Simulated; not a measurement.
# Rb4Cu4O4, PBE +U: a self-consistent calculation at fixed positions

Program: an electronic-structure code (development build), plane waves with its own PAW datasets. The cell matches entry 1527532 of the Crystallography Open Database, at 1.026 times its volume per atom.

## Input

Lengths are in Å, energies in eV and positions fractional. Keys for the starting density, mixing and convergence are left out.

```yaml
crystal:
  lattice:
    - [-4.82043074, 4.82043074, 2.9295714]
    - [4.82043074, -4.82043074, 2.9295714]
    - [4.82043074, 4.82043074, -2.9295714]
  atoms:
    - { symbol: Rb, position: [0.25, 0.43, 0.18] }
    - { symbol: Rb, position: [0.57, 0.75, 0.82] }
    - { symbol: Rb, position: [0.25, 0.07, 0.82] }
    - { symbol: Rb, position: [0.93, 0.75, 0.18] }
    - { symbol: Cu, position: [0.897, 0.1, 0.497] }
    - { symbol: Cu, position: [0.9, 0.397, 0.797] }
    - { symbol: Cu, position: [0.603, 0.4, 0.503] }
    - { symbol: Cu, position: [0.6, 0.103, 0.203] }
    - { symbol: O, position: [0.75, 0.93, 0.18] }
    - { symbol: O, position: [0.07, 0.25, 0.82] }
    - { symbol: O, position: [0.75, 0.57, 0.82] }
    - { symbol: O, position: [0.43, 0.25, 0.18] }
kpoints:
  mp_grid: { grid: [4, 4, 3], shift: [0.5, 0.5, 0.0] }
magnetization:
  spin_polarized: false
scf:
  occupations: { method: fermi_dirac }
hamiltonian:
  pseudopotentials: { kind: paw }
  xc: pbe
  hubbard:
    projectors: all-electron-ortho-atomic
    sites: [{ species: Cu, l: d, u_eff: 4.35 }]
basis:
  ecutwfc: 420
```

## Result

- Free energy: -41834.2888 eV per cell, -3486.1907 eV per atom (its zero depends on the PAW datasets)
- Energy extrapolated to zero smearing: -41834.2886 eV per cell
- Valence electrons: 136
- k-points at the start of the run: 24
- Spin: not polarised

Electrons near each atom are the smooth valence density's integral over a sphere (radii in Å: Rb 1.40, Cu 1.40, O 0.95). The spheres may overlap, only waves up to 11 Å⁻¹ are summed, and the values aren't ionic charges.

| Atom | Electrons |
|---|---|
| Rb 1 | 7.56 |
| Rb 2 | 7.56 |
| Rb 3 | 7.56 |
| Rb 4 | 7.56 |
| Cu 5 | 18.17 |
| Cu 6 | 18.17 |
| Cu 7 | 18.17 |
| Cu 8 | 18.17 |
| O 9 | 5.50 |
| O 10 | 5.50 |
| O 11 | 5.50 |
| O 12 | 5.50 |

Eigenvalues of the Hubbard occupation matrices (for one spin):

- Cu 5 3d: 0.93 1.00 1.00 1.00 1.00
- Cu 6 3d: 0.93 1.00 1.00 1.00 1.00
- Cu 7 3d: 0.93 1.00 1.00 1.00 1.00
- Cu 8 3d: 0.93 1.00 1.00 1.00 1.00

Long-wave Fourier components of the smooth valence density, as the integral over the cell of the density times exp(-iG·r), in electrons:

| h k l | d, Å | Re | Im |
|---|---|---|---|
| 0 0 1 | 6.817 | -2.54 | 0.00 |
| 1 -1 0 | 6.817 | -2.54 | 0.00 |
| 0 1 0 | 5.007 | 0.00 | -39.6 |
| 0 1 -1 | 5.007 | 0.00 | 39.6 |
| 1 0 0 | 5.007 | 0.00 | 39.6 |
| 1 0 -1 | 5.007 | 0.00 | -39.6 |
| 1 -1 1 | 4.820 | -11.0 | 0.00 |
| 1 -1 -1 | 4.820 | -11.0 | 0.00 |
| 0 1 1 | 3.473 | 0.00 | -11.2 |
| 0 1 -2 | 3.473 | 0.00 | 9.96 |
| 1 0 1 | 3.473 | 0.00 | 9.96 |
| 1 0 -2 | 3.473 | 0.00 | -11.2 |
| 1 -2 0 | 3.473 | 0.00 | 9.96 |
| 1 -2 1 | 3.473 | 0.00 | -11.2 |

This state isn't known to be the ground state.
